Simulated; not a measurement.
# GeCs2F6, PBE: a self-consistent calculation at fixed positions

Program: an electronic-structure code (development build), plane waves with its own PAW datasets. The cell is strained, with displaced atoms. It was generated, and needn't be a real material.

## Input

Lengths are in Å, energies in eV and positions fractional. Keys for the starting density, mixing and convergence are left out.

```yaml
crystal:
  lattice:
    - [-0.265551, 4.298668, 4.638368]
    - [4.472929, -0.292642, 4.665458]
    - [4.269962, 4.122792, -0.089675]
  atoms:
    - { symbol: Ge, position: [0.990791, 0.010718, 0.985955] }
    - { symbol: Cs, position: [0.250697, 0.256955, 0.22529] }
    - { symbol: Cs, position: [0.752619, 0.798085, 0.740214] }
    - { symbol: F, position: [0.773795, 0.219997, 0.207812] }
    - { symbol: F, position: [0.200675, 0.811496, 0.190915] }
    - { symbol: F, position: [0.203067, 0.796699, 0.79094] }
    - { symbol: F, position: [0.807791, 0.199974, 0.778907] }
    - { symbol: F, position: [0.167006, 0.212369, 0.800987] }
    - { symbol: F, position: [0.813588, 0.798374, 0.191531] }
kpoints:
  mp_grid: { grid: [4, 4, 4], shift: [0.5, 0.5, 0.0] }
magnetization:
  spin_polarized: false
scf:
  occupations: { method: fermi_dirac }
  lower_state_search: "off"
hamiltonian:
  pseudopotentials: { kind: paw }
  xc: pbe
basis:
  ecutwfc: 420
```

## Result

- Free energy: -20494.2728 eV per cell, -2277.1414 eV per atom (its zero depends on the PAW datasets)
- Energy extrapolated to zero smearing: -20494.2728 eV per cell
- Valence electrons: 74
- k-points at the start of the run: 32
- Spin: not polarised

Electrons near each atom are the smooth valence density's integral over a sphere (radii in Å: Ge 1.40, Cs 1.40, F 0.96). The spheres may overlap, only waves up to 11 Å⁻¹ are summed, and the values aren't ionic charges.

| Atom | Electrons |
|---|---|
| Ge 1 | 15.27 |
| Cs 2 | 6.70 |
| Cs 3 | 6.71 |
| F 4 | 6.69 |
| F 5 | 6.74 |
| F 6 | 6.72 |
| F 7 | 6.81 |
| F 8 | 6.76 |
| F 9 | 6.73 |

Long-wave Fourier components of the smooth valence density, as its integral over the cell times exp(-iG·r), in electrons:

| h k l | d, Å | Re | Im |
|---|---|---|---|
| 0 1 0 | 5.419 | 24.5 | -1.47 |
| 1 0 0 | 5.374 | 24.9 | 1.12 |
| 0 0 1 | 5.081 | 23.4 | 1.48 |
| 1 1 1 | 4.950 | 21.2 | 1.46 |
| 1 1 0 | 4.695 | 16.8 | 1.07 |
| 0 1 1 | 4.485 | 14.9 | 2.06 |
| 1 0 1 | 4.338 | 15.6 | 1.92 |
| 1 -1 0 | 3.297 | 8.91 | 2.07 |
| 1 0 -1 | 3.269 | 10.1 | -3.52 |
| 0 1 -1 | 3.230 | 9.21 | -2.34 |
| 1 2 1 | 3.218 | 8.49 | -1.42 |
| 2 1 1 | 3.144 | 10.5 | 0.97 |
| 1 1 2 | 2.965 | 7.16 | 1.11 |
| 1 2 0 | 2.837 | 5.33 | -0.61 |

This state isn't known to be the ground state.
